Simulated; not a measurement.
# Mn2As2, PBE +U: a self-consistent calculation at fixed positions

Program: an electronic-structure code (development build), plane waves with its own PAW datasets. The cell is a known structure type with other elements put in, at an estimated volume. It was generated, and needn't be a real material.

## Input

Lengths are in Å, energies in eV and positions fractional. Keys for the starting density, mixing and convergence are left out.

```yaml
crystal:
  lattice:
    - [2.54744401, 2.54744401, 0.0]
    - [-2.54744401, 2.54744401, 0.0]
    - [0.0, 0.0, 5.09488802]
  atoms:
    - { symbol: Mn, position: [0.0, 0.0, 0.0], spin: 4.5 }
    - { symbol: Mn, position: [0.5, 0.5, 0.5], spin: 4.5 }
    - { symbol: As, position: [0.0, 0.0, 0.5] }
    - { symbol: As, position: [0.5, 0.5, 0.0] }
kpoints:
  mp_grid: { grid: [5, 5, 4], shift: [0.5, 0.5, 0.5] }
magnetization:
  spin_polarized: true
scf:
  occupations: { method: gaussian, width: 0.0401 }
hamiltonian:
  pseudopotentials: { kind: paw }
  xc: pbe
  hubbard:
    sites: [{ species: Mn, l: d, u_eff: 3.15 }]
    projectors: all-electron-ortho-atomic
basis:
  ecutwfc: 420
```

## Result

- Free energy: -17507.5338 eV per cell, -4376.8834 eV per atom (its zero depends on the PAW datasets)
- Energy extrapolated to zero smearing: -17507.5326 eV per cell
- Valence electrons: 60
- k-points at the start of the run: 12
- Spin: collinear
- Total spin moment of the cell: about 8.0 μB

Electrons near each atom are the smooth valence density's integral over a sphere (radii in Å: Mn 1.40, As 1.40). The spheres may overlap, only waves up to 11 Å⁻¹ are summed, and the values aren't ionic charges. The spin moments are the program's own, from other spheres that don't overlap.

| Atom | Electrons | Spin moment, μB |
|---|---|---|
| Mn 1 | 14.31 | 3.99 |
| Mn 2 | 14.31 | 3.99 |
| As 3 | 14.32 | -0.19 |
| As 4 | 14.32 | -0.19 |

Long-wave Fourier components of the smooth valence density, as its integral over the cell times exp(-iG·r), in electrons:

| h k l | d, Å | Re | Im |
|---|---|---|---|
| 0 1 1 | 2.942 | 0.50 | 0.00 |
| 0 1 -1 | 2.942 | 0.50 | 0.00 |
| 1 0 1 | 2.942 | 0.50 | 0.00 |
| 1 0 -1 | 2.942 | 0.50 | 0.00 |
| 0 0 2 | 2.547 | 36.4 | 0.00 |
| 1 1 0 | 2.547 | 36.3 | 0.00 |
| 1 -1 0 | 2.547 | 36.3 | 0.00 |
| 0 2 0 | 1.801 | 26.2 | 0.00 |
| 1 1 2 | 1.801 | 26.2 | 0.00 |
| 1 1 -2 | 1.801 | 26.2 | 0.00 |
| 1 -1 2 | 1.801 | 26.2 | 0.00 |
| 1 -1 -2 | 1.801 | 26.2 | 0.00 |
| 2 0 0 | 1.801 | 26.2 | 0.00 |
| 0 1 3 | 1.536 | 0.49 | 0.00 |

This state isn't known to be the ground state.
